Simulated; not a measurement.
# AgI, PBE0: a self-consistent calculation at fixed positions

Program: an electronic-structure code (development build), plane waves with its own PAW datasets. The cell is a known structure type with other elements put in, at an estimated volume. It was generated, and needn't be a real material.

## Input

Lengths are in Å, energies in eV and positions fractional. Keys for the starting density, mixing and convergence are left out.

```yaml
crystal:
  lattice:
    - [0.0, 3.120794, 3.120794]
    - [3.120794, 0.0, 3.120794]
    - [3.120794, 3.120794, 0.0]
  atoms:
    - { symbol: Ag, position: [0.5, 0.5, 0.5] }
    - { symbol: I, position: [0.0, 0.0, 0.0] }
kpoints:
  mp_grid: { grid: [3, 3, 3], shift: [0, 0, 0] }
magnetization:
  spin_polarized: false
scf:
  occupations: { method: fermi_dirac }
hamiltonian:
  pseudopotentials: { kind: paw }
  xc: pbe0
basis:
  ecutwfc: 420
```

## Result

The hybrid ran on the mesh above. Its free energy and density were then corrected to a 5×5×5 mesh, by adding the change that a PBE run showed between the two meshes.

- Free energy: -15110.4971 eV per cell, -7555.2485 eV per atom (its zero depends on the PAW datasets)
- Valence electrons: 36
- k-points at the start of the run: 4
- Spin: not polarised

Electrons near each atom are the smooth valence density's integral over a sphere (radii in Å: Ag 1.40, I 1.40). The spheres may overlap, only waves up to 11 Å⁻¹ are summed, and the values aren't ionic charges.

| Atom | Electrons |
|---|---|
| Ag 1 | 17.82 |
| I 2 | 15.08 |

Long-wave Fourier components of the smooth valence density, as its integral over the cell times exp(-iG·r), in electrons:

| h k l | d, Å | Re | Im |
|---|---|---|---|
| 0 1 0 | 3.604 | -2.53 | 0.00 |
| 1 0 0 | 3.604 | -2.53 | 0.00 |
| 1 1 1 | 3.604 | -2.53 | 0.00 |
| 0 0 1 | 3.604 | -2.53 | 0.00 |
| 0 1 1 | 3.121 | 23.4 | 0.00 |
| 1 0 1 | 3.121 | 23.4 | 0.00 |
| 1 1 0 | 3.121 | 23.4 | 0.00 |
| 1 2 1 | 2.207 | 16.9 | 0.00 |
| 2 1 1 | 2.207 | 16.9 | 0.00 |
| 0 1 -1 | 2.207 | 16.9 | 0.00 |
| 1 0 -1 | 2.207 | 16.9 | 0.00 |
| 1 1 2 | 2.207 | 16.9 | 0.00 |
| 1 -1 0 | 2.207 | 16.9 | 0.00 |
| 0 1 2 | 1.882 | -1.85 | 0.00 |

This state isn't known to be the ground state.
